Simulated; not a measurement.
# Zr2Ti2As2ScRh3B, a composed functional: a self-consistent calculation at fixed positions

Program: an electronic-structure code (development build), plane waves with its own PAW datasets. The cell is a stack of two films. It was generated, and needn't be a real material.

## Input

Lengths are in Å, energies in eV and positions fractional. Keys for the starting density, mixing and convergence are left out.

```yaml
crystal:
  lattice:
    - [4.021062, -0.032974, -0.058339]
    - [0.032974, -4.005717, -8.4e-05]
    - [-0.179722, 0.00026, 11.888309]
  atoms:
    - { symbol: Zr, position: [0.545941, 0.722582, 0.133126], spin: 0.0 }
    - { symbol: Zr, position: [0.048275, 0.247028, 0.290128], spin: 0.0 }
    - { symbol: Ti, position: [0.573399, 0.238532, 0.492936], spin: 1.0 }
    - { symbol: Ti, position: [0.046742, 0.725019, 0.492724], spin: 1.0 }
    - { symbol: As, position: [0.547, 0.708491, 0.343959], spin: 0.0 }
    - { symbol: As, position: [0.044854, 0.215997, 0.074576], spin: 0.0 }
    - { symbol: Sc, position: [0.96601, 0.59384, 0.863521], spin: 0.0 }
    - { symbol: Rh, position: [0.491104, 0.07948, 0.860448], spin: 1.0 }
    - { symbol: Rh, position: [0.472546, 0.57864, 0.679669], spin: 1.0 }
    - { symbol: Rh, position: [0.981572, 0.09711, 0.679735], spin: 1.0 }
    - { symbol: B, position: [0.488148, 0.077913, 0.679089], spin: 0.0 }
kpoints:
  mp_grid: { grid: [5, 5, 2], shift: [0.0, 0.5, 0.0] }
magnetization:
  spin_polarized: true
scf:
  occupations: { method: cold, width: 0.084 }
hamiltonian:
  pseudopotentials: { kind: paw }
  xc: { exchange: { pbe: 0.3, rpbe: 0.7 }, correlation: pbe }
basis:
  ecutwfc: 420
```

## Result

- Free energy: -44629.6202 eV per cell, -4057.2382 eV per atom (its zero depends on the PAW datasets)
- Energy extrapolated to zero smearing: -44629.6194 eV per cell
- Valence electrons: 143
- k-points at the start of the run: 26
- Spin: collinear, with every site's spin moment under 0.01 μB

Electrons near each atom are the smooth valence density's integral over a sphere (radii in Å: Zr 1.40, Ti 1.40, As 1.40, Sc 1.40, Rh 1.40, B 1.15). The spheres may overlap, only waves up to 11 Å⁻¹ are summed, and the values aren't ionic charges.

| Atom | Electrons |
|---|---|
| Zr 1 | 9.98 |
| Zr 2 | 10.10 |
| Ti 3 | 11.07 |
| Ti 4 | 10.94 |
| As 5 | 14.50 |
| As 6 | 14.18 |
| Sc 7 | 9.48 |
| Rh 8 | 16.22 |
| Rh 9 | 16.63 |
| Rh 10 | 16.60 |
| B 11 | 3.58 |

Long-wave Fourier components of the smooth valence density, as its integral over the cell times exp(-iG·r), in electrons:

| h k l | d, Å | Re | Im |
|---|---|---|---|
| 0 0 1 | 11.884 | -11.3 | 13.8 |
| 0 0 2 | 5.942 | -10.7 | -2.68 |
| 1 0 0 | 4.019 | -6.60 | 1.47 |
| 0 1 0 | 4.005 | 3.36 | -4.57 |
| 0 0 3 | 3.962 | 4.12 | -11.5 |
| 1 0 -1 | 3.842 | 5.43 | 0.16 |
| 0 1 1 | 3.796 | 12.0 | -2.69 |
| 0 1 -1 | 3.795 | 0.63 | -16.3 |
| 1 0 1 | 3.774 | 7.19 | -6.35 |
| 1 0 -2 | 3.376 | 11.8 | 12.3 |
| 0 1 2 | 3.322 | -7.82 | -2.96 |
| 0 1 -2 | 3.321 | 8.47 | -4.16 |
| 1 0 2 | 3.284 | 3.73 | -11.9 |
| 0 0 4 | 2.971 | -18.8 | -0.98 |

This state isn't known to be the ground state.
